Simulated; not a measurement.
# H2As2MgC2, HSE06: a self-consistent calculation at fixed positions

Program: an electronic-structure code (development build), plane waves with its own PAW datasets. The cell is a known structure type with other elements put in, at an estimated volume. It was generated, and needn't be a real material.

## Input

Lengths are in Å, energies in eV and positions fractional. Keys for the starting density, mixing and convergence are left out.

```yaml
crystal:
  lattice:
    - [3.128425, 0.0, 0.0]
    - [-1.564207, 2.709295, 0.0]
    - [0.0, 0.0, 32.897197]
  atoms:
    - { symbol: H, position: [0.66667, 0.33333, 0.38552] }
    - { symbol: As, position: [0.66667, 0.33333, 0.41882] }
    - { symbol: Mg, position: [0.0, 0.0, 0.45953] }
    - { symbol: As, position: [0.33333, 0.66667, 0.49966] }
    - { symbol: H, position: [0.33333, 0.66667, 0.53303] }
    - { symbol: C, position: [0.0, 0.0, 0.61502] }
    - { symbol: C, position: [0.66667, 0.33333, 0.61502] }
kpoints:
  mp_grid: { grid: [4, 4, 1], shift: [0, 0, 0] }
magnetization:
  spin_polarized: false
scf:
  occupations: { method: gaussian, width: 0.2709 }
hamiltonian:
  pseudopotentials: { kind: paw }
  xc: hse06
total_charge: 2
basis:
  ecutwfc: 420
```

## Result

The hybrid ran on the mesh above. Its free energy and density were then corrected to a 7×7×1 mesh, by adding the change that a PBE run showed between the two meshes.

- Free energy: -12104.3265 eV per cell, -1729.1895 eV per atom (its zero depends on the PAW datasets)
- Valence electrons: 48
- k-points at the start of the run: 4
- Spin: not polarised

Electrons near each atom are the smooth valence density's integral over a sphere (radii in Å: H 0.66, As 1.40, Mg 1.40, C 1.06). The spheres may overlap, only waves up to 11 Å⁻¹ are summed, and the values aren't ionic charges.

| Atom | Electrons |
|---|---|
| H 1 | 1.16 |
| As 2 | 14.60 |
| Mg 3 | 10.59 |
| As 4 | 14.88 |
| H 5 | 1.27 |
| C 6 | 3.14 |
| C 7 | 3.14 |

Long-wave Fourier components of the smooth valence density, as its integral over the cell times exp(-iG·r), in electrons:

| h k l | d, Å | Re | Im |
|---|---|---|---|
| 0 0 1 | 32.897 | -43.8 | -5.14 |
| 0 0 2 | 16.449 | 32.7 | 10.3 |
| 0 0 3 | 10.966 | -18.8 | -15.0 |
| 0 0 4 | 8.224 | 6.56 | 18.0 |
| 0 0 5 | 6.579 | 0.67 | -18.0 |
| 0 0 6 | 5.483 | -1.98 | 14.4 |
| 0 0 7 | 4.700 | -1.16 | -7.77 |
| 0 0 8 | 4.112 | 5.96 | 0.07 |
| 0 0 9 | 3.655 | -9.82 | 6.19 |
| 0 0 10 | 3.290 | 11.3 | -9.05 |
| 0 0 11 | 2.991 | -10.6 | 7.87 |
| 0 0 12 | 2.741 | 8.49 | -3.67 |
| 0 1 0 | 2.709 | -2.31 | -1.42 |
| 1 0 0 | 2.709 | -2.31 | 1.42 |

This state isn't known to be the ground state.
